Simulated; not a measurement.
# Ni2C2O6, a composed functional +U: a self-consistent calculation at fixed positions

Program: an electronic-structure code (development build), plane waves with its own PAW datasets. The cell is strained, with displaced atoms. It was generated, and needn't be a real material.

## Input

Lengths are in Å, energies in eV and positions fractional. Keys for the starting density, mixing and convergence are left out.

```yaml
crystal:
  lattice:
    - [2.341172, 4.059817, 0.005739]
    - [-2.346549, 4.062921, 0.003897]
    - [-2.342791, 1.361277, 5.000611]
  atoms:
    - { symbol: Ni, position: [0.029888, 0.990873, 0.014858] }
    - { symbol: Ni, position: [0.500221, 0.004948, 0.500018] }
    - { symbol: C, position: [0.266839, 0.517876, 0.738225] }
    - { symbol: C, position: [0.748278, 0.504973, 0.241113] }
    - { symbol: O, position: [0.5221, 0.24586, 0.746549] }
    - { symbol: O, position: [0.253683, 0.75947, 0.763781] }
    - { symbol: O, position: [0.959841, 0.514763, 0.742524] }
    - { symbol: O, position: [0.460536, 0.793389, 0.220501] }
    - { symbol: O, position: [0.770089, 0.201384, 0.264468] }
    - { symbol: O, position: [0.014913, 0.524321, 0.225266] }
kpoints:
  mp_grid: { grid: [5, 5, 4], shift: [0.5, 0.5, 0.0] }
magnetization:
  spin_polarized: false
scf:
  occupations: { method: fermi_dirac }
  lower_state_search: "off"
hamiltonian:
  pseudopotentials: { kind: paw }
  xc:
    exchange: { pbe: { weight: 1.0, kappa: 1.034, mu: 0.2568 } }
    correlation: { pbe: { weight: 1.0, beta: 0.0592 } }
  hubbard:
    projectors: all-electron-ortho-atomic
    sites: [{ species: Ni, l: d, u_eff: 4.73 }]
basis:
  ecutwfc: 420
```

## Result

- Free energy: -15644.5390 eV per cell, -1564.4539 eV per atom (its zero depends on the PAW datasets)
- Energy extrapolated to zero smearing: -15644.5198 eV per cell
- Valence electrons: 80
- k-points at the start of the run: 51
- Spin: not polarised

Electrons near each atom are the smooth valence density's integral over a sphere (radii in Å: Ni 1.38, C 1.06, O 0.95). The spheres may overlap, only waves up to 11 Å⁻¹ are summed, and the values aren't ionic charges.

| Atom | Electrons |
|---|---|
| Ni 1 | 17.62 |
| Ni 2 | 17.30 |
| C 3 | 6.26 |
| C 4 | 5.67 |
| O 5 | 6.05 |
| O 6 | 6.15 |
| O 7 | 5.77 |
| O 8 | 5.95 |
| O 9 | 5.91 |
| O 10 | 5.94 |

Eigenvalues of the Hubbard occupation matrices (for one spin):

- Ni 1 3d: 0.28 0.96 0.99 0.99 1.00
- Ni 2 3d: 0.29 0.97 0.99 1.00 1.00

Long-wave Fourier components of the smooth valence density, as the integral over the cell of the density times exp(-iG·r), in electrons:

| h k l | d, Å | Re | Im |
|---|---|---|---|
| 0 0 1 | 5.000 | 1.30 | -1.27 |
| 0 1 1 | 3.922 | -0.30 | -0.65 |
| 1 0 0 | 3.919 | -0.01 | -2.54 |
| 1 1 0 | 3.918 | 0.91 | -0.62 |
| 1 1 1 | 3.575 | 16.9 | -3.76 |
| 0 1 0 | 3.571 | 17.7 | 1.94 |
| 1 0 -1 | 3.566 | 17.7 | -1.12 |
| 1 0 1 | 2.757 | 34.2 | -5.53 |
| 0 1 2 | 2.756 | 36.2 | -1.12 |
| 1 1 -1 | 2.752 | 34.4 | -2.86 |
| 0 0 2 | 2.500 | -1.57 | -4.50 |
| 1 1 2 | 2.416 | -2.39 | -1.49 |
| 0 1 -1 | 2.413 | -0.57 | 5.56 |
| 1 0 -2 | 2.410 | 0.12 | -0.26 |

This state isn't known to be the ground state. Spin polarisation was switched off, and a magnetic state may lie much lower.
